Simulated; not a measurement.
# CuO2Ca2Br2, r2SCAN +U: a self-consistent calculation at fixed positions

Program: an electronic-structure code (development build), plane waves with its own PAW datasets. The cell matches entry 2002175 of the Crystallography Open Database, at 1.033 times its volume per atom.

## Input

Lengths are in Å, energies in eV and positions fractional. Keys for the starting density, mixing and convergence are left out.

```yaml
crystal:
  lattice:
    - [-1.95885606, 1.95885606, 8.72714606]
    - [1.95885606, -1.95885606, 8.72714606]
    - [1.95885606, 1.95885606, -8.72714606]
  atoms:
    - { symbol: Cu, position: [0.0, 0.0, 0.0] }
    - { symbol: O, position: [0.5, 0.0, 0.5] }
    - { symbol: O, position: [0.0, 0.5, 0.5] }
    - { symbol: Ca, position: [0.4097, 0.4097, 0.0] }
    - { symbol: Ca, position: [0.5903, 0.5903, 0.0] }
    - { symbol: Br, position: [0.1707, 0.1707, 0.0] }
    - { symbol: Br, position: [0.8293, 0.8293, 0.0] }
kpoints:
  mp_grid: { grid: [5, 5, 6], shift: [0.0, 0.0, 0.0] }
magnetization:
  spin_polarized: true
scf:
  occupations: { method: fermi_dirac, width: 0.0134 }
hamiltonian:
  pseudopotentials: { kind: paw }
  xc: r2scan
  hubbard:
    projectors: all-electron-ortho-atomic
    sites:
      - { species: Cu, l: d, u_eff: 1.17 }
      - { species: O, l: p, u_eff: 4.09 }
basis:
  ecutwfc: 500
```

## Result

- Free energy: -17004.8405 eV per cell, -2429.2629 eV per atom (its zero depends on the PAW datasets)
- Energy extrapolated to zero smearing: -17004.8403 eV per cell
- Valence electrons: 65
- k-points at the start of the run: 48
- Spin: collinear
- Total spin moment of the cell: about 0.8 μB

Electrons near each atom are the smooth valence density's integral over a sphere (radii in Å: Cu 1.40, O 0.95, Ca 1.40, Br 1.40). The spheres may overlap, only waves up to 11 Å⁻¹ are summed, and the values aren't ionic charges. The spin moments are the program's own, from other spheres that don't overlap.

| Atom | Electrons | Spin moment, μB |
|---|---|---|
| Cu 1 | 18.99 | 0.61 |
| O 2 | 5.77 | 0.11 |
| O 3 | 5.77 | 0.11 |
| Ca 4 | 8.40 | 0.00 |
| Ca 5 | 8.40 | 0.00 |
| Br 6 | 6.13 | 0.00 |
| Br 7 | 6.13 | 0.00 |

Long-wave Fourier components of the smooth valence density, as its integral over the cell times exp(-iG·r), in electrons:

| h k l | d, Å | Re | Im |
|---|---|---|---|
| 1 1 -1 | 8.727 | 30.8 | 0.00 |
| 2 2 -2 | 4.364 | 14.3 | 0.00 |
| 1 0 -1 | 3.823 | 8.56 | 0.00 |
| 0 1 0 | 3.823 | 8.56 | 0.00 |
| 0 1 -1 | 3.823 | 8.56 | 0.00 |
| 1 0 0 | 3.823 | 8.56 | 0.00 |
| 2 1 -2 | 3.250 | 9.73 | 0.00 |
| 1 2 -2 | 3.250 | 9.73 | 0.00 |
| 1 2 -1 | 3.250 | 9.73 | 0.00 |
| 2 1 -1 | 3.250 | 9.73 | 0.00 |
| 3 3 -3 | 2.909 | 17.9 | 0.00 |
| 1 -1 0 | 2.770 | 20.5 | 0.00 |
| 0 0 1 | 2.770 | 20.5 | 0.00 |
| 1 1 -2 | 2.640 | 7.14 | 0.00 |

This state isn't known to be the ground state.
